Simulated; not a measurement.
# SrGaHB, revPBE: a self-consistent calculation at fixed positions

Program: an electronic-structure code (development build), plane waves with its own PAW datasets. The cell is a known structure type with other elements put in, at an estimated volume. It was generated, and needn't be a real material.

## Input

Lengths are in Å, energies in eV and positions fractional. Keys for the starting density, mixing and convergence are left out.

```yaml
crystal:
  lattice:
    - [2.019224, 3.497397, 0.0]
    - [-2.019224, 3.497397, 0.0]
    - [0.0, 0.0, 4.823746]
  atoms:
    - { symbol: Sr, position: [0.0, 0.0, 0.0] }
    - { symbol: Ga, position: [0.6667, 0.6666, 0.5494] }
    - { symbol: H, position: [0.6667, 0.6666, 0.9031] }
    - { symbol: B, position: [0.3333, 0.3334, 0.4444] }
kpoints:
  mp_grid: { grid: [5, 5, 4], shift: [0.0, 0.0, 0.5] }
magnetization:
  spin_polarized: false
scf:
  occupations: { method: fermi_dirac, width: 0.1077 }
  lower_state_search: "off"
hamiltonian:
  pseudopotentials: { kind: paw }
  xc: revpbe
basis:
  ecutwfc: 420
```

## Result

- Free energy: -7508.2809 eV per cell, -1877.0702 eV per atom (its zero depends on the PAW datasets)
- Energy extrapolated to zero smearing: -7508.2220 eV per cell
- Valence electrons: 27
- k-points at the start of the run: 30
- Spin: not polarised

Electrons near each atom are the smooth valence density's integral over a sphere (radii in Å: Sr 1.40, Ga 1.40, H 0.66, B 1.15). The spheres may overlap, only waves up to 11 Å⁻¹ are summed, and the values aren't ionic charges.

| Atom | Electrons |
|---|---|
| Sr 1 | 8.06 |
| Ga 2 | 12.06 |
| H 3 | 0.70 |
| B 4 | 2.37 |

Long-wave Fourier components of the smooth valence density, as its integral over the cell times exp(-iG·r), in electrons:

| h k l | d, Å | Re | Im |
|---|---|---|---|
| 0 0 1 | 4.824 | -4.92 | 3.06 |
| 0 1 0 | 3.497 | -0.71 | 7.66 |
| 1 0 0 | 3.497 | -0.70 | 7.67 |
| 1 1 0 | 3.497 | -0.70 | -7.67 |
| 0 1 1 | 2.832 | 5.71 | -7.10 |
| 0 1 -1 | 2.832 | 11.8 | -4.43 |
| 1 0 1 | 2.832 | 5.70 | -7.10 |
| 1 0 -1 | 2.832 | 11.8 | -4.44 |
| 1 1 1 | 2.832 | 11.8 | 4.44 |
| 1 1 -1 | 2.832 | 5.70 | 7.10 |
| 0 0 2 | 2.412 | 10.7 | -3.51 |
| 1 2 0 | 2.019 | 10.2 | 0.00 |
| 1 -1 0 | 2.019 | 10.2 | 0.00 |
| 2 1 0 | 2.019 | 10.2 | 0.00 |

This state isn't known to be the ground state.
